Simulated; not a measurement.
# GaLiMgPd, PBE: a self-consistent calculation at fixed positions

Program: an electronic-structure code (development build), plane waves with its own PAW datasets. The cell is a known structure type with other elements put in, then strained and with its atoms displaced. It was generated, and needn't be a real material.

## Input

Lengths are in Å, energies in eV and positions fractional. Keys for the starting density, mixing and convergence are left out.

```yaml
crystal:
  lattice:
    - [-0.022416, 3.085385, 3.142782]
    - [3.093688, 0.027133, 3.093232]
    - [3.143304, 3.085452, -0.022484]
  atoms:
    - { symbol: Ga, position: [0.040814, 0.037235, 0.943994] }
    - { symbol: Li, position: [0.719599, 0.775666, 0.787554] }
    - { symbol: Mg, position: [0.535473, 0.447903, 0.509074] }
    - { symbol: Pd, position: [0.22401, 0.246949, 0.256658] }
kpoints:
  mp_grid: { grid: [5, 5, 5], shift: [0.0, 0.5, 0.0] }
magnetization:
  spin_polarized: false
scf:
  occupations: { method: fermi_dirac, width: 0.0135 }
  lower_state_search: "off"
hamiltonian:
  pseudopotentials: { kind: paw }
  xc: pbe
basis:
  ecutwfc: 420
```

## Result

- Free energy: -12886.1014 eV per cell, -3221.5253 eV per atom (its zero depends on the PAW datasets)
- Energy extrapolated to zero smearing: -12886.1009 eV per cell
- Valence electrons: 44
- k-points at the start of the run: 63
- Spin: not polarised

Electrons near each atom are the smooth valence density's integral over a sphere (radii in Å: Ga 1.40, Li 1.40, Mg 1.40, Pd 1.40). The spheres may overlap, only waves up to 11 Å⁻¹ are summed, and the values aren't ionic charges.

| Atom | Electrons |
|---|---|
| Ga 1 | 12.15 |
| Li 2 | 3.01 |
| Mg 3 | 9.20 |
| Pd 4 | 17.44 |

Long-wave Fourier components of the smooth valence density, as its integral over the cell times exp(-iG·r), in electrons:

| h k l | d, Å | Re | Im |
|---|---|---|---|
| 0 0 1 | 3.618 | 1.61 | -7.36 |
| 1 0 0 | 3.618 | 3.93 | -11.9 |
| 1 1 1 | 3.585 | -0.11 | 9.31 |
| 0 1 0 | 3.543 | 2.98 | -15.8 |
| 0 1 1 | 3.129 | 2.39 | 4.07 |
| 1 1 0 | 3.128 | 1.63 | -5.89 |
| 1 0 1 | 3.072 | 2.36 | -2.48 |
| 1 0 -1 | 2.238 | 22.0 | -2.90 |
| 1 1 2 | 2.202 | 23.1 | 1.67 |
| 2 1 1 | 2.202 | 22.4 | -1.42 |
| 1 2 1 | 2.187 | 22.2 | 0.30 |
| 1 -1 0 | 2.182 | 22.2 | -1.61 |
| 0 1 -1 | 2.182 | 21.6 | -1.19 |
| 0 1 2 | 1.899 | 0.05 | 7.43 |

This state isn't known to be the ground state.
